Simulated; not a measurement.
# In4Ni2S8, PBE: a self-consistent calculation at fixed positions

Program: an electronic-structure code (development build), plane waves with its own PAW datasets. The cell is a slab in vacuum. It was generated, and needn't be a real material.

## Input

Lengths are in Å, energies in eV and positions fractional. Keys for the starting density, mixing and convergence are left out.

```yaml
crystal:
  lattice:
    - [7.328304, 0.0, 0.0]
    - [0.004788, -7.411743, 0.0]
    - [0.0, 0.0, 15.10963]
  atoms:
    - { symbol: In, position: [0.063358, 0.19394, 0.295101] }
    - { symbol: In, position: [0.762222, 0.954943, 0.130487] }
    - { symbol: In, position: [0.809822, 0.4449, 0.12319] }
    - { symbol: In, position: [0.551576, 0.226899, 0.29665] }
    - { symbol: Ni, position: [0.308008, 0.70053, 0.221633] }
    - { symbol: Ni, position: [0.317962, 0.205507, 0.044632] }
    - { symbol: S, position: [0.583765, 0.198997, 0.151963] }
    - { symbol: S, position: [0.260559, 0.990349, 0.297498] }
    - { symbol: S, position: [0.823012, 0.967062, 0.284125] }
    - { symbol: S, position: [0.567425, 0.690015, 0.123496] }
    - { symbol: S, position: [0.806449, 0.425281, 0.288081] }
    - { symbol: S, position: [0.062871, 0.684489, 0.119718] }
    - { symbol: S, position: [0.042713, 0.185287, 0.129078] }
    - { symbol: S, position: [0.310951, 0.430163, 0.323153] }
kpoints:
  mp_grid: { grid: [3, 3, 1], shift: [0.5, 0.5, 0.0] }
magnetization:
  spin_polarized: false
scf:
  occupations: { method: fermi_dirac }
  lower_state_search: "off"
hamiltonian:
  pseudopotentials: { kind: paw }
  xc: pbe
basis:
  ecutwfc: 420
```

## Result

- Free energy: -41283.3605 eV per cell, -2948.8115 eV per atom (its zero depends on the PAW datasets)
- Energy extrapolated to zero smearing: -41283.0553 eV per cell
- Valence electrons: 136
- k-points at the start of the run: 5
- Spin: not polarised

Electrons near each atom are the smooth valence density's integral over a sphere (radii in Å: In 1.40, Ni 1.38, S 1.32). The spheres may overlap, only waves up to 11 Å⁻¹ are summed, and the values aren't ionic charges.

| Atom | Electrons |
|---|---|
| In 1 | 11.91 |
| In 2 | 11.70 |
| In 3 | 11.54 |
| In 4 | 11.78 |
| Ni 5 | 17.18 |
| Ni 6 | 17.00 |
| S 7 | 5.69 |
| S 8 | 5.51 |
| S 9 | 5.39 |
| S 10 | 5.30 |
| S 11 | 5.41 |
| S 12 | 5.15 |
| S 13 | 5.34 |
| S 14 | 5.31 |

Long-wave Fourier components of the smooth valence density, as its integral over the cell times exp(-iG·r), in electrons:

| h k l | d, Å | Re | Im |
|---|---|---|---|
| 0 0 1 | 15.110 | 39.4 | -104 |
| 0 0 2 | 7.555 | -40.4 | -34.7 |
| 0 1 0 | 7.412 | 5.91 | -26.1 |
| 1 0 0 | 7.328 | -5.71 | -9.06 |
| 0 1 1 | 6.654 | -11.8 | -8.34 |
| 0 1 -1 | 6.654 | 15.4 | -1.80 |
| 1 0 1 | 6.594 | -6.54 | 2.52 |
| 1 0 -1 | 6.594 | 0.68 | -2.78 |
| 0 1 2 | 5.291 | 10.0 | -5.15 |
| 0 1 -2 | 5.291 | -8.80 | -8.15 |
| 1 0 2 | 5.260 | 9.83 | -0.46 |
| 1 0 -2 | 5.260 | -11.5 | -0.34 |
| 1 1 0 | 5.213 | 1.73 | 0.93 |
| 1 -1 0 | 5.210 | 0.57 | -0.49 |

This state isn't known to be the ground state.
